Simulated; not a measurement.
# GeCs2Ag6, LDA: a self-consistent calculation at fixed positions

Program: an electronic-structure code (development build), plane waves with its own PAW datasets. The cell is disordered. It was generated, and needn't be a real material.

## Input

Lengths are in Å, energies in eV and positions fractional. Keys for the starting density, mixing and convergence are left out.

```yaml
crystal:
  lattice:
    - [7.173811, -0.246145, -0.210292]
    - [0.013728, 6.371147, 0.238919]
    - [-0.244675, -0.791485, 5.204515]
  atoms:
    - { symbol: Ge, position: [0.500953, 0.561971, 0.607363] }
    - { symbol: Cs, position: [0.975285, 0.097726, 0.631926] }
    - { symbol: Cs, position: [0.648478, 0.366089, 0.093514] }
    - { symbol: Ag, position: [0.52137, 0.966591, 0.66247] }
    - { symbol: Ag, position: [0.24107, 0.740866, 0.370176] }
    - { symbol: Ag, position: [0.556288, 0.868512, 0.154201] }
    - { symbol: Ag, position: [0.873078, 0.592555, 0.612064] }
    - { symbol: Ag, position: [0.211592, 0.319986, 0.220187] }
    - { symbol: Ag, position: [0.920536, 0.792893, 0.087823] }
kpoints:
  mp_grid: { grid: [3, 3, 4], shift: [0.0, 0.0, 0.0] }
magnetization:
  spin_polarized: false
scf:
  occupations: { method: fermi_dirac }
  lower_state_search: "off"
hamiltonian:
  pseudopotentials: { kind: paw }
  xc: lda
basis:
  ecutwfc: 420
```

## Result

- Free energy: -59969.7982 eV per cell, -6663.3109 eV per atom (its zero depends on the PAW datasets)
- Energy extrapolated to zero smearing: -59969.7404 eV per cell
- Valence electrons: 146
- k-points at the start of the run: 19
- Spin: not polarised

Electrons near each atom are the smooth valence density's integral over a sphere (radii in Å: Ge 1.40, Cs 1.40, Ag 1.40). The spheres may overlap, only waves up to 11 Å⁻¹ are summed, and the values aren't ionic charges.

| Atom | Electrons |
|---|---|
| Ge 1 | 12.81 |
| Cs 2 | 6.71 |
| Cs 3 | 6.76 |
| Ag 4 | 18.11 |
| Ag 5 | 18.13 |
| Ag 6 | 18.07 |
| Ag 7 | 18.05 |
| Ag 8 | 17.94 |
| Ag 9 | 18.06 |

Long-wave Fourier components of the smooth valence density, as its integral over the cell times exp(-iG·r), in electrons:

| h k l | d, Å | Re | Im |
|---|---|---|---|
| 1 0 0 | 7.157 | -11.1 | 1.76 |
| 0 1 0 | 6.329 | -0.36 | 39.7 |
| 0 0 1 | 5.222 | -14.5 | -17.0 |
| 1 -1 0 | 4.842 | -2.76 | 5.88 |
| 1 1 0 | 4.646 | -27.7 | 1.15 |
| 1 0 -1 | 4.376 | 31.2 | 17.7 |
| 0 1 -1 | 4.279 | 9.67 | -5.75 |
| 1 0 1 | 4.076 | -18.1 | 2.68 |
| 0 1 1 | 3.817 | 16.7 | -7.54 |
| 1 1 -1 | 3.727 | -23.7 | 13.6 |
| 1 -1 1 | 3.620 | 28.1 | -5.41 |
| 2 0 0 | 3.579 | 18.2 | 2.15 |
| 1 -1 -1 | 3.485 | 3.22 | 5.91 |
| 1 1 1 | 3.262 | 1.23 | 14.7 |

This state isn't known to be the ground state.
